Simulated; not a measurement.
# SbSe4Na3, a composed functional: a self-consistent calculation at fixed positions

Program: an electronic-structure code (development build), plane waves with its own PAW datasets. The cell is strained, with displaced atoms. It was generated, and needn't be a real material.

## Input

Lengths are in Å, energies in eV and positions fractional. Keys for the starting density, mixing and convergence are left out.

```yaml
crystal:
  lattice:
    - [-3.972902, 3.736808, 3.819558]
    - [3.809253, -3.804904, 3.724005]
    - [3.885566, 3.717568, -3.887654]
  atoms:
    - { symbol: Sb, position: [0.002168, 0.982796, 0.003038] }
    - { symbol: Se, position: [0.356892, 0.362077, 0.369194] }
    - { symbol: Se, position: [0.612869, 0.995402, 0.008487] }
    - { symbol: Se, position: [0.982452, 0.979105, 0.611409] }
    - { symbol: Se, position: [0.012847, 0.6181, 0.995608] }
    - { symbol: Na, position: [0.006001, 0.496275, 0.502249] }
    - { symbol: Na, position: [0.487784, 0.982315, 0.490909] }
    - { symbol: Na, position: [0.489063, 0.490311, 0.990755] }
kpoints:
  mp_grid: { grid: [2, 2, 2], shift: [0, 0, 0] }
magnetization:
  spin_polarized: false
scf:
  occupations: { method: fermi_dirac }
hamiltonian:
  pseudopotentials: { kind: paw }
  xc:
    exchange: pbe
    correlation: pbe
    exx: { coeff: 0.446, omega: 0.327 }
basis:
  ecutwfc: 420
```

## Result

The hybrid ran on the mesh above. Its free energy and density were then corrected to a 4×4×4 mesh, by adding the change that a PBE run showed between the two meshes.

- Free energy: -32845.1382 eV per cell, -4105.6423 eV per atom (its zero depends on the PAW datasets)
- Valence electrons: 106
- k-points at the start of the run: 8
- Spin: not polarised

Electrons near each atom are the smooth valence density's integral over a sphere (radii in Å: Sb 1.40, Se 1.40, Na 1.40). The spheres may overlap, only waves up to 11 Å⁻¹ are summed, and the values aren't ionic charges.

| Atom | Electrons |
|---|---|
| Sb 1 | 13.23 |
| Se 2 | 15.14 |
| Se 3 | 14.96 |
| Se 4 | 14.99 |
| Se 5 | 15.09 |
| Na 6 | 8.19 |
| Na 7 | 8.19 |
| Na 8 | 8.18 |

Long-wave Fourier components of the smooth valence density, as the integral over the cell of the density times exp(-iG·r), in electrons:

| h k l | d, Å | Re | Im |
|---|---|---|---|
| 1 0 -1 | 5.503 | 11.5 | -1.74 |
| 1 -1 0 | 5.415 | 10.8 | 0.35 |
| 0 1 -1 | 5.350 | 12.7 | 2.56 |
| 0 0 1 | 5.289 | 12.0 | -1.71 |
| 0 1 0 | 5.269 | 12.7 | 2.54 |
| 1 0 0 | 5.250 | 12.8 | -3.02 |
| 1 -1 -1 | 3.844 | -6.38 | -0.88 |
| 1 1 -1 | 3.769 | -1.04 | -0.88 |
| 1 -1 1 | 3.726 | -3.96 | -1.56 |
| 2 -1 -1 | 3.173 | -2.09 | -25.8 |
| 1 0 -2 | 3.142 | -3.41 | 24.7 |
| 1 1 -2 | 3.134 | -4.03 | 28.1 |
| 2 0 -1 | 3.118 | 2.55 | -31.1 |
| 1 -2 0 | 3.102 | -0.59 | 24.3 |

This state isn't known to be the ground state.
